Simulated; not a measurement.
# Cl4Ni, HSE06: a self-consistent calculation at fixed positions

Program: an electronic-structure code (development build), plane waves with its own PAW datasets. The cell is a known structure type with other elements put in, at an estimated volume. It was generated, and needn't be a real material.

## Input

Lengths are in Å, energies in eV and positions fractional. Keys for the starting density, mixing and convergence are left out.

```yaml
crystal:
  lattice:
    - [3.97602437, 4.17510206, 0.0]
    - [3.97602437, -4.17510206, 0.0]
    - [0.0, 0.0, -3.57034904]
  atoms:
    - { symbol: Cl, position: [0.1894, 0.8106, 0.5] }
    - { symbol: Cl, position: [0.8106, 0.1894, 0.5] }
    - { symbol: Ni, position: [0.0, 0.0, 0.0], spin: 2.0 }
    - { symbol: Cl, position: [0.2852, 0.2852, 0.0] }
    - { symbol: Cl, position: [0.7148, 0.7148, 0.0] }
kpoints:
  mp_grid: { grid: [3, 3, 5], shift: [0, 0, 0] }
magnetization:
  spin_polarized: true
scf:
  occupations: { method: fermi_dirac }
hamiltonian:
  pseudopotentials: { kind: paw }
  xc: hse06
basis:
  ecutwfc: 420
```

## Result

- Free energy: -10159.2792 eV per cell, -2031.8558 eV per atom (its zero depends on the PAW datasets)
- Energy extrapolated to zero smearing: -10159.2260 eV per cell
- Valence electrons: 46
- k-points at the start of the run: 12
- Spin: collinear
- Total spin moment of the cell: about 0.0 μB

Electrons near each atom are the smooth valence density's integral over a sphere (radii in Å: Cl 1.28, Ni 1.38). The spheres may overlap, only waves up to 11 Å⁻¹ are summed, and the values aren't ionic charges. The spin moments are the program's own, from other spheres that don't overlap.

| Atom | Electrons | Spin moment, μB |
|---|---|---|
| Cl 1 | 6.14 | -0.09 |
| Cl 2 | 6.14 | -0.09 |
| Ni 3 | 17.44 | 1.16 |
| Cl 4 | 6.03 | -0.36 |
| Cl 5 | 6.03 | -0.36 |

Long-wave Fourier components of the smooth valence density, as its integral over the cell times exp(-iG·r), in electrons:

| h k l | d, Å | Re | Im |
|---|---|---|---|
| 0 1 0 | 5.759 | 18.1 | 0.00 |
| 1 0 0 | 5.759 | 18.1 | 0.00 |
| 1 -1 0 | 4.175 | 17.7 | 0.00 |
| 1 1 0 | 3.976 | 15.6 | 0.00 |
| 0 0 1 | 3.570 | 14.2 | 0.00 |
| 0 1 1 | 3.034 | 9.33 | 0.00 |
| 0 1 -1 | 3.034 | 9.33 | 0.00 |
| 1 0 1 | 3.034 | 9.33 | 0.00 |
| 1 0 -1 | 3.034 | 9.33 | 0.00 |
| 0 2 0 | 2.879 | 2.70 | 0.00 |
| 2 0 0 | 2.879 | 2.70 | 0.00 |
| 1 -1 1 | 2.713 | 22.8 | 0.00 |
| 1 -1 -1 | 2.713 | 22.8 | 0.00 |
| 1 1 1 | 2.656 | 1.71 | 0.00 |

This state isn't known to be the ground state.
